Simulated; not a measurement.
# Ag2, a composed functional: a self-consistent calculation at fixed positions

Program: an electronic-structure code (development build), plane waves with its own PAW datasets. The system is an isolated atom, molecule or cluster in a periodic box.

## Input

Lengths are in Å, energies in eV and positions fractional. Keys for the starting density, mixing and convergence are left out.

```yaml
crystal:
  lattice:
    - [13.042593, 0.0, 0.0]
    - [0.0, 11.427068, 0.0]
    - [0.0, 0.0, 12.670191]
  atoms:
    - { symbol: Ag, position: [0.14761, 0.035689, 0.29608] }
    - { symbol: Ag, position: [0.935203, 0.984557, 0.092505] }
kpoints:
  mp_grid: { grid: [1, 1, 1], shift: [0.0, 0.0, 0.0] }
magnetization:
  spin_polarized: false
scf:
  occupations: { method: cold, width: 0.1073 }
  lower_state_search: "off"
hamiltonian:
  pseudopotentials: { kind: paw }
  xc:
    exchange: { pbe: { weight: 1.0, kappa: 0.71, mu: 0.1586 } }
    correlation: lda
basis:
  ecutwfc: 420
```

## Result

- Free energy: -15185.3106 eV per cell, -7592.6553 eV per atom (its zero depends on the PAW datasets)
- Energy extrapolated to zero smearing: -15185.3106 eV per cell
- Valence electrons: 38
- k-points at the start of the run: 1
- Spin: not polarised

Electrons near each atom are the smooth valence density's integral over a sphere (radii in Å: Ag 1.40). The spheres may overlap, only waves up to 11 Å⁻¹ are summed, and the values aren't ionic charges.

| Atom | Electrons |
|---|---|
| Ag 1 | 17.77 |
| Ag 2 | 17.77 |

Long-wave Fourier components of the smooth valence density, as its integral over the cell times exp(-iG·r), in electrons:

| h k l | d, Å | Re | Im |
|---|---|---|---|
| 1 0 0 | 13.043 | 28.2 | -7.50 |
| 0 0 1 | 12.670 | 10.2 | -27.9 |
| 0 1 0 | 11.427 | 36.2 | -2.31 |
| 1 0 1 | 9.088 | 0.86 | -9.54 |
| 1 0 -1 | 9.088 | 20.7 | 29.6 |
| 1 1 0 | 8.595 | 23.1 | -7.74 |
| 1 -1 0 | 8.595 | 30.8 | -6.13 |
| 0 1 1 | 8.486 | 7.07 | -24.0 |
| 0 1 -1 | 8.486 | 12.8 | 29.1 |
| 1 1 1 | 7.113 | 0.10 | -3.77 |
| 1 1 -1 | 7.113 | 21.4 | 26.8 |
| 1 -1 1 | 7.113 | 2.22 | -14.3 |
| 1 -1 -1 | 7.113 | 18.0 | 29.6 |
| 2 0 0 | 6.521 | 7.11 | -4.07 |

This state isn't known to be the ground state.
